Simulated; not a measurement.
# Pd4Sb4Te4, r2SCAN: a self-consistent calculation at fixed positions

Program: an electronic-structure code (development build), plane waves with its own PAW datasets. The cell matches entry 9012265 of the Crystallography Open Database, at 0.967 times its volume per atom.

## Input

Lengths are in Å, energies in eV and positions fractional. Keys for the starting density, mixing and convergence are left out.

```yaml
crystal:
  lattice:
    - [6.46269738, 0.0, 0.0]
    - [0.0, 6.46269738, 0.0]
    - [0.0, 0.0, 6.46269738]
  atoms:
    - { symbol: Pd, position: [0.99802, 0.99802, 0.99802] }
    - { symbol: Pd, position: [0.50198, 0.00198, 0.49802] }
    - { symbol: Pd, position: [0.49802, 0.50198, 0.00198] }
    - { symbol: Pd, position: [0.00198, 0.49802, 0.50198] }
    - { symbol: Sb, position: [0.62709, 0.62709, 0.62709] }
    - { symbol: Sb, position: [0.87291, 0.37291, 0.12709] }
    - { symbol: Sb, position: [0.12709, 0.87291, 0.37291] }
    - { symbol: Sb, position: [0.37291, 0.12709, 0.87291] }
    - { symbol: Te, position: [0.37278, 0.37278, 0.37278] }
    - { symbol: Te, position: [0.12722, 0.62722, 0.87278] }
    - { symbol: Te, position: [0.87278, 0.12722, 0.62722] }
    - { symbol: Te, position: [0.62722, 0.87278, 0.12722] }
kpoints:
  mp_grid: { grid: [3, 3, 3], shift: [0.5, 0.5, 0.5] }
magnetization:
  spin_polarized: false
scf:
  occupations: { method: fermi_dirac }
  lower_state_search: "off"
hamiltonian:
  pseudopotentials: { kind: paw }
  xc: r2scan
basis:
  ecutwfc: 500
```

## Result

- Free energy: -81922.8860 eV per cell, -6826.9072 eV per atom (its zero depends on the PAW datasets)
- Energy extrapolated to zero smearing: -81922.7834 eV per cell
- Valence electrons: 196
- k-points at the start of the run: 4
- Spin: not polarised

Electrons near each atom are the smooth valence density's integral over a sphere (radii in Å: Pd 1.40, Sb 1.40, Te 1.40). The spheres may overlap, only waves up to 11 Å⁻¹ are summed, and the values aren't ionic charges.

| Atom | Electrons |
|---|---|
| Pd 1 | 17.54 |
| Pd 2 | 17.54 |
| Pd 3 | 17.54 |
| Pd 4 | 17.54 |
| Sb 5 | 13.10 |
| Sb 6 | 13.10 |
| Sb 7 | 13.10 |
| Sb 8 | 13.10 |
| Te 9 | 14.20 |
| Te 10 | 14.20 |
| Te 11 | 14.20 |
| Te 12 | 14.20 |

Long-wave Fourier components of the smooth valence density, as its integral over the cell times exp(-iG·r), in electrons:

| h k l | d, Å | Re | Im |
|---|---|---|---|
| 0 1 1 | 4.570 | 0.00 | 2.29 |
| 0 1 -1 | 4.570 | 0.00 | 2.29 |
| 1 0 1 | 4.570 | 0.00 | 2.29 |
| 1 0 -1 | 4.570 | 0.00 | -2.29 |
| 1 1 0 | 4.570 | 0.00 | 2.29 |
| 1 -1 0 | 4.570 | 0.00 | 2.29 |
| 1 1 1 | 3.731 | 24.9 | 1.07 |
| 1 1 -1 | 3.731 | 24.9 | -1.07 |
| 1 -1 1 | 3.731 | 24.9 | -1.07 |
| 1 -1 -1 | 3.731 | 24.9 | 1.07 |
| 0 0 2 | 3.231 | 47.2 | 0.00 |
| 0 2 0 | 3.231 | 47.2 | 0.00 |
| 2 0 0 | 3.231 | 47.2 | 0.00 |
| 0 1 2 | 2.890 | 0.00 | -0.33 |

This state isn't known to be the ground state.
